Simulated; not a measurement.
# La4F4Te4, BLYP: a self-consistent calculation at fixed positions

Program: an electronic-structure code (development build), plane waves with its own PAW datasets. The cell is a known structure type with other elements put in, at an estimated volume, with no exact symmetry. It was generated, and needn't be a real material.

## Input

Lengths are in Å, energies in eV and positions fractional. Keys for the starting density, mixing and convergence are left out.

```yaml
crystal:
  lattice:
    - [7.52640237, 0.04827768, -0.04296631]
    - [0.0257064, 3.97252118, 0.04733501]
    - [-0.05647279, 0.11684193, 9.87646868]
  atoms:
    - { symbol: La, position: [0.224055, 0.248712, 0.342228] }
    - { symbol: La, position: [0.274501, 0.758137, 0.848364] }
    - { symbol: La, position: [0.723837, 0.245394, 0.156057] }
    - { symbol: La, position: [0.781806, 0.758668, 0.65247] }
    - { symbol: F, position: [0.088526, 0.242978, 0.037542] }
    - { symbol: F, position: [0.408359, 0.752743, 0.535969] }
    - { symbol: F, position: [0.585789, 0.24778, 0.461064] }
    - { symbol: F, position: [0.910829, 0.750163, 0.965082] }
    - { symbol: Te, position: [0.090538, 0.254917, 0.651612] }
    - { symbol: Te, position: [0.401189, 0.747488, 0.151448] }
    - { symbol: Te, position: [0.598349, 0.235921, 0.854244] }
    - { symbol: Te, position: [0.915458, 0.778883, 0.348119] }
kpoints:
  mp_grid: { grid: [3, 5, 2], shift: [0.5, 0.0, 0.5] }
magnetization:
  spin_polarized: false
scf:
  occupations: { method: gaussian, width: 0.0273 }
  lower_state_search: "off"
hamiltonian:
  pseudopotentials: { kind: paw }
  xc: blyp
basis:
  ecutwfc: 420
```

## Result

- Free energy: -56322.4842 eV per cell, -4693.5404 eV per atom (its zero depends on the PAW datasets)
- Energy extrapolated to zero smearing: -56322.4842 eV per cell
- Valence electrons: 136
- k-points at the start of the run: 15
- Spin: not polarised

Electrons near each atom are the smooth valence density's integral over a sphere (radii in Å: La 1.40, F 0.96, Te 1.40). The spheres may overlap, only waves up to 11 Å⁻¹ are summed, and the values aren't ionic charges.

| Atom | Electrons |
|---|---|
| La 1 | 8.18 |
| La 2 | 8.16 |
| La 3 | 8.16 |
| La 4 | 8.16 |
| F 5 | 6.62 |
| F 6 | 6.62 |
| F 7 | 6.62 |
| F 8 | 6.62 |
| Te 9 | 14.39 |
| Te 10 | 14.39 |
| Te 11 | 14.36 |
| Te 12 | 14.41 |

Long-wave Fourier components of the smooth valence density, as its integral over the cell times exp(-iG·r), in electrons:

| h k l | d, Å | Re | Im |
|---|---|---|---|
| 0 0 1 | 9.874 | 0.63 | -0.91 |
| 1 0 0 | 7.526 | 1.48 | -0.77 |
| 1 0 -1 | 6.019 | -6.74 | 0.04 |
| 1 0 1 | 5.952 | -8.86 | 0.70 |
| 0 0 2 | 4.937 | -2.93 | 0.26 |
| 1 0 -2 | 4.150 | 7.56 | 1.11 |
| 1 0 2 | 4.106 | -9.82 | -0.10 |
| 0 1 0 | 3.971 | 3.90 | -0.15 |
| 2 0 0 | 3.763 | 7.92 | 0.15 |
| 0 1 1 | 3.715 | 12.3 | -0.97 |
| 0 1 -1 | 3.655 | -12.9 | 0.55 |
| 1 1 0 | 3.531 | 2.22 | 2.18 |
| 2 0 -1 | 3.530 | -23.0 | 0.05 |
| 2 0 1 | 3.503 | 19.7 | -1.03 |

This state isn't known to be the ground state.
